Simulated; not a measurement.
# O7SrAl2B2, r2SCAN: a self-consistent calculation at fixed positions

Program: an electronic-structure code (development build), plane waves with its own PAW datasets. The cell is strained, with displaced atoms. It was generated, and needn't be a real material.

## Input

Lengths are in Å, energies in eV and positions fractional. Keys for the starting density, mixing and convergence are left out.

```yaml
crystal:
  lattice:
    - [2.448413, 4.314773, 0.080282]
    - [-2.433369, 4.306087, 0.061777]
    - [0.025093, -2.740174, 7.932232]
  atoms:
    - { symbol: O, position: [0.506916, 0.492471, 0.499039] }
    - { symbol: O, position: [0.362811, 0.883823, 0.779262] }
    - { symbol: O, position: [0.479499, 0.35098, 0.77258] }
    - { symbol: O, position: [0.95702, 0.548388, 0.787188] }
    - { symbol: O, position: [0.449747, 0.025844, 0.206037] }
    - { symbol: O, position: [0.087438, 0.64272, 0.218229] }
    - { symbol: O, position: [0.650831, 0.532238, 0.190285] }
    - { symbol: Sr, position: [0.968661, 0.027344, 0.019935] }
    - { symbol: Al, position: [0.607066, 0.538728, 0.709179] }
    - { symbol: Al, position: [0.451396, 0.40653, 0.302137] }
    - { symbol: B, position: [0.711805, 0.757122, 0.201852] }
    - { symbol: B, position: [0.278011, 0.282118, 0.794638] }
kpoints:
  mp_grid: { grid: [4, 4, 3], shift: [0.5, 0.0, 0.0] }
magnetization:
  spin_polarized: false
scf:
  occupations: { method: fermi_dirac }
  lower_state_search: "off"
hamiltonian:
  pseudopotentials: { kind: paw }
  xc: r2scan
basis:
  ecutwfc: 500
```

## Result

- Free energy: -8941.2362 eV per cell, -745.1030 eV per atom (its zero depends on the PAW datasets)
- Energy extrapolated to zero smearing: -8941.2362 eV per cell
- Valence electrons: 64
- k-points at the start of the run: 24
- Spin: not polarised

Electrons near each atom are the smooth valence density's integral over a sphere (radii in Å: O 0.95, Sr 1.40, Al 1.40, B 1.15). The spheres may overlap, only waves up to 11 Å⁻¹ are summed, and the values aren't ionic charges.

| Atom | Electrons |
|---|---|
| O 1 | 5.96 |
| O 2 | 5.83 |
| O 3 | 6.11 |
| O 4 | 5.92 |
| O 5 | 6.03 |
| O 6 | 5.86 |
| O 7 | 6.06 |
| Sr 8 | 8.01 |
| Al 9 | 6.22 |
| Al 10 | 4.92 |
| B 11 | 5.47 |
| B 12 | 4.50 |

Long-wave Fourier components of the smooth valence density, as its integral over the cell times exp(-iG·r), in electrons:

| h k l | d, Å | Re | Im |
|---|---|---|---|
| 0 0 1 | 7.976 | 10.8 | -0.55 |
| 1 1 -1 | 4.216 | -3.18 | -1.53 |
| 1 0 0 | 4.205 | -9.02 | -1.74 |
| 0 1 0 | 4.183 | -8.97 | 3.82 |
| 1 1 0 | 4.097 | 3.46 | -0.48 |
| 0 0 2 | 3.988 | -20.8 | -4.06 |
| 0 1 -1 | 3.985 | 4.24 | 2.98 |
| 1 0 -1 | 3.979 | 4.63 | 1.90 |
| 1 0 1 | 3.505 | 13.7 | 0.05 |
| 0 1 1 | 3.476 | 13.8 | -1.23 |
| 1 1 -2 | 3.442 | 19.0 | 0.96 |
| 1 1 1 | 3.256 | -1.75 | -0.55 |
| 0 1 -2 | 3.159 | 4.10 | -3.90 |
| 1 0 -2 | 3.144 | 2.88 | 3.61 |

This state isn't known to be the ground state.
